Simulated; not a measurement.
# ReC4N4, a composed functional: a self-consistent calculation at fixed positions

Program: an electronic-structure code (development build), plane waves with its own PAW datasets. The system is an isolated atom, molecule or cluster in a periodic box.

## Input

Lengths are in Å, energies in eV and positions fractional. Keys for the starting density, mixing and convergence are left out.

```yaml
crystal:
  lattice:
    - [15.243889, 0.0, 0.0]
    - [0.0, 16.016872, 0.0]
    - [0.0, 0.0, 15.966622]
  atoms:
    - { symbol: Re, position: [0.509109792, 0.50130772, 0.520776853], spin: 2 }
    - { symbol: C, position: [0.413336989, 0.534521688, 0.607108305] }
    - { symbol: "N", position: [0.358836812, 0.553442954, 0.657406015] }
    - { symbol: C, position: [0.596914214, 0.601934838, 0.50016924] }
    - { symbol: "N", position: [0.641163188, 0.658480839, 0.488487836] }
    - { symbol: C, position: [0.447094853, 0.468016092, 0.404989233] }
    - { symbol: "N", position: [0.414882128, 0.447886349, 0.342593985] }
    - { symbol: C, position: [0.582373415, 0.396370236, 0.566276568] }
    - { symbol: "N", position: [0.620866628, 0.341519161, 0.591357958] }
kpoints:
  mp_grid: { grid: [1, 1, 1], shift: [0.0, 0.0, 0.0] }
magnetization:
  spin_polarized: true
scf:
  occupations: { method: gaussian, width: 0.1118 }
hamiltonian:
  pseudopotentials: { kind: paw }
  xc: { exchange: rpw86, correlation: pbe }
basis:
  ecutwfc: 420
```

## Result

- Free energy: -13506.4791 eV per cell, -1500.7199 eV per atom (its zero depends on the PAW datasets)
- Energy extrapolated to zero smearing: -13506.4476 eV per cell
- Valence electrons: 51
- k-points at the start of the run: 1
- Spin: collinear
- Total spin moment of the cell: about 1.0 μB

Electrons near each atom are the smooth valence density's integral over a sphere (radii in Å: Re 1.40, C 1.06, N 1.02). The spheres may overlap, only waves up to 11 Å⁻¹ are summed, and the values aren't ionic charges. The spin moments are the program's own, from other spheres that don't overlap.

| Atom | Electrons | Spin moment, μB |
|---|---|---|
| Re 1 | 13.44 | 0.44 |
| C 2 | 4.53 | -0.01 |
| N 3 | 5.07 | 0.04 |
| C 4 | 4.70 | -0.01 |
| N 5 | 5.21 | 0.03 |
| C 6 | 4.64 | -0.01 |
| N 7 | 5.18 | 0.03 |
| C 8 | 4.74 | -0.01 |
| N 9 | 5.26 | 0.02 |

Long-wave Fourier components of the smooth valence density, as its integral over the cell times exp(-iG·r), in electrons:

| h k l | d, Å | Re | Im |
|---|---|---|---|
| 0 1 0 | 16.017 | -43.0 | 0.17 |
| 0 0 1 | 15.967 | -42.6 | 6.03 |
| 1 0 0 | 15.244 | -42.0 | 2.59 |
| 0 1 1 | 11.308 | 35.4 | -5.47 |
| 0 1 -1 | 11.308 | 35.7 | 3.51 |
| 1 1 0 | 11.042 | 36.3 | 2.02 |
| 1 -1 0 | 11.042 | 36.1 | 0.44 |
| 1 0 1 | 11.026 | 34.6 | -9.27 |
| 1 0 -1 | 11.026 | 36.3 | -1.47 |
| 1 1 1 | 9.082 | -29.5 | 8.85 |
| 1 1 -1 | 9.082 | -30.0 | -5.50 |
| 1 -1 1 | 9.082 | -31.3 | 0.11 |
| 1 -1 -1 | 9.082 | -30.9 | 3.27 |
| 0 2 0 | 8.008 | 25.4 | -0.35 |

This state isn't known to be the ground state.
